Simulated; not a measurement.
# Ge4Se8Tl4, a composed functional: a self-consistent calculation at fixed positions

Program: an electronic-structure code (development build), plane waves with its own PAW datasets. The cell is a known structure type with other elements put in, at an estimated volume. It was generated, and needn't be a real material.

## Input

Lengths are in Å, energies in eV and positions fractional. Keys for the starting density, mixing and convergence are left out.

```yaml
crystal:
  lattice:
    - [8.778676, 0.0, 0.0]
    - [0.0, 3.936329, 0.0]
    - [4.234008, 0.0, 11.391286]
  atoms:
    - { symbol: Ge, position: [0.581, 0.241, 0.6113] }
    - { symbol: Ge, position: [0.419, 0.741, 0.3887] }
    - { symbol: Ge, position: [0.1878, 0.246, 0.8875] }
    - { symbol: Ge, position: [0.8122, 0.746, 0.1125] }
    - { symbol: Se, position: [0.6053, 0.249, 0.1184] }
    - { symbol: Se, position: [0.3947, 0.749, 0.8816] }
    - { symbol: Tl, position: [0.0538, 0.2377, 0.6449] }
    - { symbol: Tl, position: [0.9462, 0.7377, 0.3551] }
    - { symbol: Se, position: [0.6558, 0.241, 0.3949] }
    - { symbol: Se, position: [0.3442, 0.741, 0.6051] }
    - { symbol: Tl, position: [0.6852, 0.25, 0.8595] }
    - { symbol: Tl, position: [0.3148, 0.75, 0.1405] }
    - { symbol: Se, position: [0.2085, 0.245, 0.3921] }
    - { symbol: Se, position: [0.7915, 0.745, 0.6079] }
    - { symbol: Se, position: [0.0613, 0.242, 0.1041] }
    - { symbol: Se, position: [0.9387, 0.742, 0.8959] }
kpoints:
  mp_grid: { grid: [3, 5, 2], shift: [0.0, 0.0, 0.5] }
magnetization:
  spin_polarized: false
scf:
  occupations: { method: fermi_dirac }
  lower_state_search: "off"
hamiltonian:
  pseudopotentials: { kind: paw }
  xc: { exchange: { rpbe: 0.83, slater: 0.17 }, correlation: pbesol }
basis:
  ecutwfc: 420
```

## Result

- Free energy: -106446.0636 eV per cell, -6652.8790 eV per atom (its zero depends on the PAW datasets)
- Energy extrapolated to zero smearing: -106445.8897 eV per cell
- Valence electrons: 236
- k-points at the start of the run: 9
- Spin: not polarised

Electrons near each atom are the smooth valence density's integral over a sphere (radii in Å: Ge 1.40, Se 1.40, Tl 1.40). The spheres may overlap, only waves up to 11 Å⁻¹ are summed, and the values aren't ionic charges.

| Atom | Electrons |
|---|---|
| Ge 1 | 12.64 |
| Ge 2 | 12.64 |
| Ge 3 | 12.67 |
| Ge 4 | 12.67 |
| Se 5 | 14.95 |
| Se 6 | 14.95 |
| Tl 7 | 11.21 |
| Tl 8 | 11.21 |
| Se 9 | 14.96 |
| Se 10 | 14.96 |
| Tl 11 | 11.20 |
| Tl 12 | 11.20 |
| Se 13 | 14.93 |
| Se 14 | 14.93 |
| Se 15 | 14.94 |
| Se 16 | 14.94 |

Long-wave Fourier components of the smooth valence density, as its integral over the cell times exp(-iG·r), in electrons:

| h k l | d, Å | Re | Im |
|---|---|---|---|
| 0 0 1 | 11.391 | -0.82 | 0.00 |
| 1 0 0 | 8.229 | -4.95 | 0.00 |
| 1 0 1 | 8.154 | 17.3 | 0.00 |
| 1 0 -1 | 5.782 | 17.1 | 0.00 |
| 1 0 2 | 5.705 | 16.4 | 0.00 |
| 0 0 2 | 5.696 | 21.4 | 0.00 |
| 2 0 1 | 4.389 | -2.16 | 0.00 |
| 2 0 0 | 4.114 | -9.64 | 0.00 |
| 2 0 2 | 4.077 | -11.2 | 0.00 |
| 1 0 -2 | 4.067 | -21.3 | 0.00 |
| 1 0 3 | 4.022 | 11.7 | 0.00 |
| 0 0 3 | 3.797 | -3.49 | 0.00 |
| 0 1 1 | 3.720 | -8.18 | -0.04 |
| 0 1 -1 | 3.720 | 8.18 | 0.04 |

This state isn't known to be the ground state.
